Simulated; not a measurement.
# Lu2Cr2O8, PBE: a self-consistent calculation at fixed positions

Program: an electronic-structure code (development build), plane waves with its own PAW datasets. The cell matches entry 1008142 of the Crystallography Open Database, at 0.979 times its volume per atom.

## Input

Lengths are in Å, energies in eV and positions fractional. Keys for the starting density, mixing and convergence are left out.

```yaml
crystal:
  lattice:
    - [-3.488255, 3.488255, 3.077726]
    - [3.488255, -3.488255, 3.077726]
    - [3.488255, 3.488255, -3.077726]
  atoms:
    - { symbol: Lu, position: [0.0, 0.0, 0.0] }
    - { symbol: Lu, position: [0.75, 0.25, 0.5] }
    - { symbol: Cr, position: [0.5, 0.5, 0.0] }
    - { symbol: Cr, position: [0.25, 0.75, 0.5] }
    - { symbol: O, position: [0.514, 0.332, 0.182] }
    - { symbol: O, position: [0.082, 0.4, 0.318] }
    - { symbol: O, position: [0.15, 0.332, 0.818] }
    - { symbol: O, position: [0.082, 0.764, 0.682] }
    - { symbol: O, position: [0.236, 0.918, 0.318] }
    - { symbol: O, position: [0.668, 0.486, 0.818] }
    - { symbol: O, position: [0.6, 0.918, 0.682] }
    - { symbol: O, position: [0.668, 0.85, 0.182] }
kpoints:
  mp_grid: { grid: [4, 4, 4], shift: [0.5, 0.5, 0.5] }
magnetization:
  spin_polarized: false
scf:
  occupations: { method: fermi_dirac }
  lower_state_search: "off"
hamiltonian:
  pseudopotentials: { kind: paw }
  xc: pbe
basis:
  ecutwfc: 420
```

## Result

- Free energy: -40770.2143 eV per cell, -3397.5179 eV per atom (its zero depends on the PAW datasets)
- Energy extrapolated to zero smearing: -40770.0680 eV per cell
- Valence electrons: 126
- k-points at the start of the run: 11
- Spin: not polarised

Electrons near each atom are the smooth valence density's integral over a sphere (radii in Å: Lu 1.40, Cr 1.40, O 0.95). The spheres may overlap, only waves up to 11 Å⁻¹ are summed, and the values aren't ionic charges.

| Atom | Electrons |
|---|---|
| Lu 1 | 22.93 |
| Lu 2 | 22.93 |
| Cr 3 | 17.09 |
| Cr 4 | 17.09 |
| O 5 | 5.80 |
| O 6 | 5.80 |
| O 7 | 5.80 |
| O 8 | 5.80 |
| O 9 | 5.80 |
| O 10 | 5.80 |
| O 11 | 5.80 |
| O 12 | 5.80 |

Long-wave Fourier components of the smooth valence density, as its integral over the cell times exp(-iG·r), in electrons:

| h k l | d, Å | Re | Im |
|---|---|---|---|
| 0 1 0 | 4.616 | 7.31 | -7.31 |
| 0 1 -1 | 4.616 | 7.31 | 7.31 |
| 1 0 0 | 4.616 | 7.31 | 7.31 |
| 1 0 -1 | 4.616 | 7.31 | -7.31 |
| 1 -1 -1 | 3.488 | 63.8 | 0.00 |
| 1 -1 1 | 3.488 | 63.8 | 0.00 |
| 0 1 1 | 2.783 | 0.74 | 0.74 |
| 1 -2 0 | 2.783 | 0.74 | -0.74 |
| 1 -2 1 | 2.783 | 0.74 | 0.74 |
| 2 -1 -1 | 2.783 | 0.74 | 0.74 |
| 0 1 -2 | 2.783 | 0.74 | -0.74 |
| 1 0 1 | 2.783 | 0.74 | -0.74 |
| 1 0 -2 | 2.783 | 0.74 | 0.74 |
| 2 -1 0 | 2.783 | 0.74 | -0.74 |

This state isn't known to be the ground state.
